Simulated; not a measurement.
# Ru4Sb4S4, BLYP: a self-consistent calculation at fixed positions

Program: an electronic-structure code (development build), plane waves with its own PAW datasets. The cell is a known structure type with other elements put in, at an estimated volume. It was generated, and needn't be a real material. It carries a charge of -2 e.

## Input

Lengths are in Å, energies in eV and positions fractional. Keys for the starting density, mixing and convergence are left out.

```yaml
crystal:
  lattice:
    - [6.02572, 0.0, 0.0]
    - [0.0, 6.02572, 0.0]
    - [0.0, 0.0, 6.02572]
  atoms:
    - { symbol: Ru, position: [0.9933, 0.2612, 0.0022] }
    - { symbol: Ru, position: [0.0067, 0.7388, 0.5022] }
    - { symbol: Ru, position: [0.5067, 0.2612, 0.5022] }
    - { symbol: Ru, position: [0.4933, 0.7388, 0.0022] }
    - { symbol: Sb, position: [0.3776, 0.6276, 0.3776] }
    - { symbol: Sb, position: [0.6224, 0.3724, 0.8776] }
    - { symbol: Sb, position: [0.1224, 0.6276, 0.8776] }
    - { symbol: Sb, position: [0.8776, 0.3724, 0.3776] }
    - { symbol: S, position: [0.6224, 0.8724, 0.6224] }
    - { symbol: S, position: [0.3776, 0.1276, 0.1224] }
    - { symbol: S, position: [0.8776, 0.8724, 0.1224] }
    - { symbol: S, position: [0.1224, 0.1276, 0.6224] }
kpoints:
  mp_grid: { grid: [3, 3, 3], shift: [0.5, 0.5, 0.5] }
magnetization:
  spin_polarized: false
scf:
  occupations: { method: fermi_dirac }
  lower_state_search: "off"
hamiltonian:
  pseudopotentials: { kind: paw }
  xc: blyp
total_charge: -2
basis:
  ecutwfc: 420
```

## Result

- Free energy: -53171.7872 eV per cell, -4430.9823 eV per atom (its zero depends on the PAW datasets)
- Energy extrapolated to zero smearing: -53171.6039 eV per cell
- Valence electrons: 150
- k-points at the start of the run: 8
- Spin: not polarised

Electrons near each atom are the smooth valence density's integral over a sphere (radii in Å: Ru 1.40, Sb 1.40, S 1.32). The spheres may overlap, only waves up to 11 Å⁻¹ are summed, and the values aren't ionic charges.

| Atom | Electrons |
|---|---|
| Ru 1 | 15.63 |
| Ru 2 | 15.63 |
| Ru 3 | 15.63 |
| Ru 4 | 15.63 |
| Sb 5 | 13.63 |
| Sb 6 | 13.63 |
| Sb 7 | 13.63 |
| Sb 8 | 13.63 |
| S 9 | 5.48 |
| S 10 | 5.48 |
| S 11 | 5.48 |
| S 12 | 5.48 |

Long-wave Fourier components of the smooth valence density, as the integral over the cell of the density times exp(-iG·r), in electrons:

| h k l | d, Å | Re | Im |
|---|---|---|---|
| 0 1 0 | 6.026 | -26.1 | 0.00 |
| 1 1 0 | 4.261 | 16.6 | 0.00 |
| 1 -1 0 | 4.261 | -16.6 | 0.00 |
| 1 1 1 | 3.479 | -10.2 | -24.2 |
| 1 1 -1 | 3.479 | 10.2 | -24.2 |
| 1 -1 1 | 3.479 | 10.2 | 24.2 |
| 1 -1 -1 | 3.479 | -10.2 | 24.2 |
| 0 0 2 | 3.013 | 40.7 | 23.8 |
| 0 2 0 | 3.013 | -40.3 | 0.00 |
| 2 0 0 | 3.013 | 40.5 | 0.00 |
| 0 1 2 | 2.695 | -3.29 | -28.4 |
| 0 1 -2 | 2.695 | -3.29 | 28.4 |
| 1 2 0 | 2.695 | -28.8 | 0.00 |
| 1 -2 0 | 2.695 | 28.8 | 0.00 |

This state isn't known to be the ground state.
